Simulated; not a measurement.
# Se2Cr, r2SCAN +U: a self-consistent calculation at fixed positions

Program: an electronic-structure code (development build), plane waves with its own PAW datasets. The cell is disordered. It was generated, and needn't be a real material.

## Input

Lengths are in Å, energies in eV and positions fractional. Keys for the starting density, mixing and convergence are left out.

```yaml
crystal:
  lattice:
    - [5.195424, -0.459434, -0.198965]
    - [-0.174767, 4.91866, -1.612393]
    - [0.077313, -0.315327, 5.229131]
  atoms:
    - { symbol: Se, position: [0.608621, 0.316547, 0.744841] }
    - { symbol: Se, position: [0.20151, 0.095752, 0.095457] }
    - { symbol: Cr, position: [0.905067, 0.706149, 0.420149] }
kpoints:
  mp_grid: { grid: [4, 4, 4], shift: [0.5, 0.0, 0.0] }
magnetization:
  spin_polarized: false
scf:
  occupations: { method: gaussian, width: 0.0575 }
  lower_state_search: "off"
hamiltonian:
  pseudopotentials: { kind: paw }
  xc: r2scan
  hubbard:
    projectors: all-electron-ortho-atomic
    sites: [{ species: Cr, l: d, u_eff: 1.07 }]
basis:
  ecutwfc: 500
```

## Result

- Free energy: -14330.5461 eV per cell, -4776.8487 eV per atom (its zero depends on the PAW datasets)
- Energy extrapolated to zero smearing: -14330.5388 eV per cell
- Valence electrons: 46
- k-points at the start of the run: 32
- Spin: not polarised

Electrons near each atom are the smooth valence density's integral over a sphere (radii in Å: Se 1.40, Cr 1.40). The spheres may overlap, only waves up to 11 Å⁻¹ are summed, and the values aren't ionic charges.

| Atom | Electrons |
|---|---|
| Se 1 | 14.56 |
| Se 2 | 14.56 |
| Cr 3 | 12.31 |

Eigenvalues of the Hubbard occupation matrices (for one spin):

- Cr 3 3d: 0.02 0.12 0.15 0.98 0.99

Long-wave Fourier components of the smooth valence density, as the integral over the cell of the density times exp(-iG·r), in electrons:

| h k l | d, Å | Re | Im |
|---|---|---|---|
| 1 0 0 | 5.181 | 3.11 | 2.11 |
| 0 0 1 | 4.862 | 0.79 | 0.43 |
| 0 1 0 | 4.780 | 2.56 | -9.05 |
| 0 1 -1 | 4.302 | -1.14 | -4.97 |
| 1 -1 0 | 3.745 | 9.66 | -29.1 |
| 1 0 -1 | 3.659 | 7.31 | 0.69 |
| 1 0 1 | 3.441 | -15.0 | -29.4 |
| 1 -1 1 | 3.401 | 7.52 | -6.98 |
| 1 1 0 | 3.319 | -0.65 | 0.54 |
| 1 1 -1 | 3.225 | 11.7 | -30.1 |
| 0 1 1 | 2.909 | 19.8 | -20.1 |
| 1 -1 -1 | 2.665 | 1.95 | 10.7 |
| 0 1 -2 | 2.591 | 18.2 | 20.4 |
| 2 0 0 | 2.590 | -2.91 | -7.35 |

A later search on this cell and these settings reached a state 7.4 meV per atom lower, so the state above isn't the ground state. Spin polarisation was switched off, and a magnetic state may lie much lower.
